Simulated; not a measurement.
# Ru2TbGe2, r2SCAN: a self-consistent calculation at fixed positions

Program: an electronic-structure code (development build), plane waves with its own PAW datasets. The cell is disordered. It was generated, and needn't be a real material.

## Input

Lengths are in Å, energies in eV and positions fractional. Keys for the starting density, mixing and convergence are left out.

```yaml
crystal:
  lattice:
    - [4.287119, 0.275827, -0.40986]
    - [0.264194, 4.746275, 0.143808]
    - [-0.136095, -0.781299, 4.961043]
  atoms:
    - { symbol: Ru, position: [0.074946, 0.69405, 0.891147] }
    - { symbol: Ru, position: [0.929427, 0.278144, 0.385643] }
    - { symbol: Tb, position: [0.506529, 0.154857, 0.782181] }
    - { symbol: Ge, position: [0.202714, 0.734154, 0.412262] }
    - { symbol: Ge, position: [0.662454, 0.820058, 0.224647] }
kpoints:
  mp_grid: { grid: [4, 4, 4], shift: [0.5, 0.5, 0.0] }
magnetization:
  spin_polarized: false
scf:
  occupations: { method: gaussian, width: 0.0534 }
  lower_state_search: standard
hamiltonian:
  pseudopotentials: { kind: paw }
  xc: r2scan
basis:
  ecutwfc: 500
```

## Result

- Free energy: -30337.5799 eV per cell, -6067.5160 eV per atom (its zero depends on the PAW datasets)
- Energy extrapolated to zero smearing: -30337.5765 eV per cell
- Valence electrons: 79
- k-points at the start of the run: 32
- Spin: not polarised

Electrons near each atom are the smooth valence density's integral over a sphere (radii in Å: Ru 1.40, Tb 1.40, Ge 1.40). The spheres may overlap, only waves up to 11 Å⁻¹ are summed, and the values aren't ionic charges.

| Atom | Electrons |
|---|---|
| Ru 1 | 15.06 |
| Ru 2 | 15.03 |
| Tb 3 | 16.78 |
| Ge 4 | 13.32 |
| Ge 5 | 13.25 |

Long-wave Fourier components of the smooth valence density, as its integral over the cell times exp(-iG·r), in electrons:

| h k l | d, Å | Re | Im |
|---|---|---|---|
| 0 0 1 | 4.949 | -4.94 | -3.37 |
| 0 1 0 | 4.693 | 5.60 | 9.30 |
| 1 0 0 | 4.256 | 5.19 | -0.93 |
| 0 1 -1 | 3.616 | -10.1 | 4.69 |
| 1 0 -1 | 3.433 | -15.0 | 11.6 |
| 1 1 0 | 3.325 | -3.29 | 13.6 |
| 0 1 1 | 3.228 | 12.8 | 8.09 |
| 1 0 1 | 3.054 | 3.02 | -5.43 |
| 1 1 -1 | 3.010 | 9.50 | 15.3 |
| 1 -1 0 | 3.005 | -23.8 | -1.71 |
| 1 -1 -1 | 2.581 | -16.5 | -1.53 |
| 1 1 1 | 2.563 | -28.1 | 9.32 |
| 1 -1 1 | 2.557 | 27.9 | -15.1 |
| 0 0 2 | 2.474 | -10.6 | 24.3 |

This state isn't known to be the ground state.
